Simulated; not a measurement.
# CuBe, r2SCAN +U: a self-consistent calculation at fixed positions

Program: an electronic-structure code (development build), plane waves with its own PAW datasets. The cell is a crystal's, with a point defect. It was generated, and needn't be a real material.

## Input

Lengths are in Å, energies in eV and positions fractional. Keys for the starting density, mixing and convergence are left out.

```yaml
crystal:
  lattice:
    - [2.688928, -0.030872, 0.0178]
    - [-0.030872, 2.717084, -0.006911]
    - [0.0178, -0.006911, 2.718436]
  atoms:
    - { symbol: Cu, position: [0.995044, 0.001757, 0.002218] }
    - { symbol: Be, position: [0.525467, 0.528108, 0.455231] }
kpoints:
  mp_grid: { grid: [7, 7, 7], shift: [0.5, 0.0, 0.0] }
magnetization:
  spin_polarized: false
scf:
  occupations: { method: cold, width: 0.0215 }
  lower_state_search: "off"
hamiltonian:
  pseudopotentials: { kind: paw }
  xc: r2scan
  hubbard:
    projectors: all-electron-ortho-atomic
    sites: [{ species: Cu, l: d, u_eff: 4.57 }]
basis:
  ecutwfc: 500
```

## Result

- Free energy: -6724.3045 eV per cell, -3362.1522 eV per atom (its zero depends on the PAW datasets)
- Energy extrapolated to zero smearing: -6724.3045 eV per cell
- Valence electrons: 21
- k-points at the start of the run: 172
- Spin: not polarised

Electrons near each atom are the smooth valence density's integral over a sphere (radii in Å: Cu 1.40, Be 1.31). The spheres may overlap, only waves up to 11 Å⁻¹ are summed, and the values aren't ionic charges.

| Atom | Electrons |
|---|---|
| Cu 1 | 19.04 |
| Be 2 | 2.14 |

Eigenvalues of the Hubbard occupation matrices (for one spin):

- Cu 1 3d: 0.98 0.98 0.98 0.99 0.99

Long-wave Fourier components of the smooth valence density, as the integral over the cell of the density times exp(-iG·r), in electrons:

| h k l | d, Å | Re | Im |
|---|---|---|---|
| 0 0 1 | 2.718 | 13.5 | -0.34 |
| 0 1 0 | 2.716 | 13.5 | -0.06 |
| 1 0 0 | 2.688 | 13.4 | 0.52 |
| 1 -1 0 | 1.933 | 11.0 | 0.47 |
| 0 1 -1 | 1.926 | 11.0 | 0.03 |
| 1 0 1 | 1.924 | 11.0 | 0.19 |
| 0 1 1 | 1.917 | 11.0 | -0.27 |
| 1 0 -1 | 1.899 | 10.9 | 0.49 |
| 1 1 0 | 1.889 | 10.8 | 0.22 |
| 1 -1 1 | 1.585 | 9.23 | 0.27 |
| 1 -1 -1 | 1.566 | 9.10 | 0.49 |
| 1 1 1 | 1.556 | 9.05 | 0.05 |
| 1 1 -1 | 1.547 | 8.99 | 0.27 |
| 0 0 2 | 1.359 | 7.55 | -0.23 |

This state isn't known to be the ground state.
